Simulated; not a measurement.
# Ag4Tb2, PBE: a self-consistent calculation at fixed positions

Program: an electronic-structure code (development build), plane waves with its own PAW datasets. The cell matches entry 1509722 of the Crystallography Open Database, at 1.000 times its volume per atom.

## Input

Lengths are in Å, energies in eV and positions fractional. Keys for the starting density, mixing and convergence are left out.

```yaml
crystal:
  lattice:
    - [-1.8547732, 1.8547732, 4.62618141]
    - [1.8547732, -1.8547732, 4.62618141]
    - [3.7095464, 3.7095464, -9.25236283]
  atoms:
    - { symbol: Ag, position: [0.325, 0.325, 0.0], spin: 0.0 }
    - { symbol: Ag, position: [0.325, 0.325, 0.5], spin: 0.0 }
    - { symbol: Ag, position: [0.675, 0.675, 0.0], spin: 0.0 }
    - { symbol: Ag, position: [0.675, 0.675, 0.5], spin: 0.0 }
    - { symbol: Tb, position: [0.0, 0.0, 0.0], spin: 6.0 }
    - { symbol: Tb, position: [0.0, 0.0, 0.5], spin: -6.0 }
kpoints:
  mp_grid: { grid: [5, 5, 4], shift: [0.5, 0.5, 0.0] }
magnetization:
  spin_polarized: true
scf:
  occupations: { method: fermi_dirac, width: 0.0131 }
hamiltonian:
  pseudopotentials: { kind: paw }
  xc: pbe
basis:
  ecutwfc: 420
```

## Result

- Free energy: -50251.3236 eV per cell, -8375.2206 eV per atom (its zero depends on the PAW datasets)
- Energy extrapolated to zero smearing: -50251.3222 eV per cell
- Valence electrons: 114
- k-points at the start of the run: 33
- Spin: collinear
- Total spin moment of the cell: about 0.0 μB

Electrons near each atom are the smooth valence density's integral over a sphere (radii in Å: Ag 1.40, Tb 1.40). The spheres may overlap, only waves up to 11 Å⁻¹ are summed, and the values aren't ionic charges. The spin moments are the program's own, from other spheres that don't overlap.

| Atom | Electrons | Spin moment, μB |
|---|---|---|
| Ag 1 | 18.12 | 0.00 |
| Ag 2 | 18.12 | 0.00 |
| Ag 3 | 18.12 | 0.00 |
| Ag 4 | 18.12 | 0.00 |
| Tb 5 | 16.77 | 5.86 |
| Tb 6 | 16.77 | -5.86 |

Long-wave Fourier components of the smooth valence density, as its integral over the cell times exp(-iG·r), in electrons:

| h k l | d, Å | Re | Im |
|---|---|---|---|
| 1 1 -2 | 4.626 | -7.46 | 0.00 |
| 0 1 0 | 3.443 | 0.21 | 0.00 |
| 0 1 -2 | 3.443 | 0.21 | 0.00 |
| 1 0 0 | 3.443 | 0.21 | 0.00 |
| 1 0 -2 | 3.443 | 0.21 | 0.00 |
| 0 0 2 | 2.623 | 65.8 | 0.00 |
| 1 -1 0 | 2.623 | 65.8 | 0.00 |
| 1 2 -2 | 2.372 | 59.0 | 0.00 |
| 2 1 -2 | 2.372 | 59.0 | 0.00 |
| 1 2 -4 | 2.372 | 59.0 | 0.00 |
| 2 1 -4 | 2.372 | 59.0 | 0.00 |
| 2 2 -4 | 2.313 | 5.82 | 0.00 |
| 1 1 0 | 2.282 | -4.91 | 0.00 |
| 0 2 -2 | 2.282 | -4.93 | 0.00 |

This state isn't known to be the ground state. An open f shell has many self-consistent states, and a run often ends in a higher one.
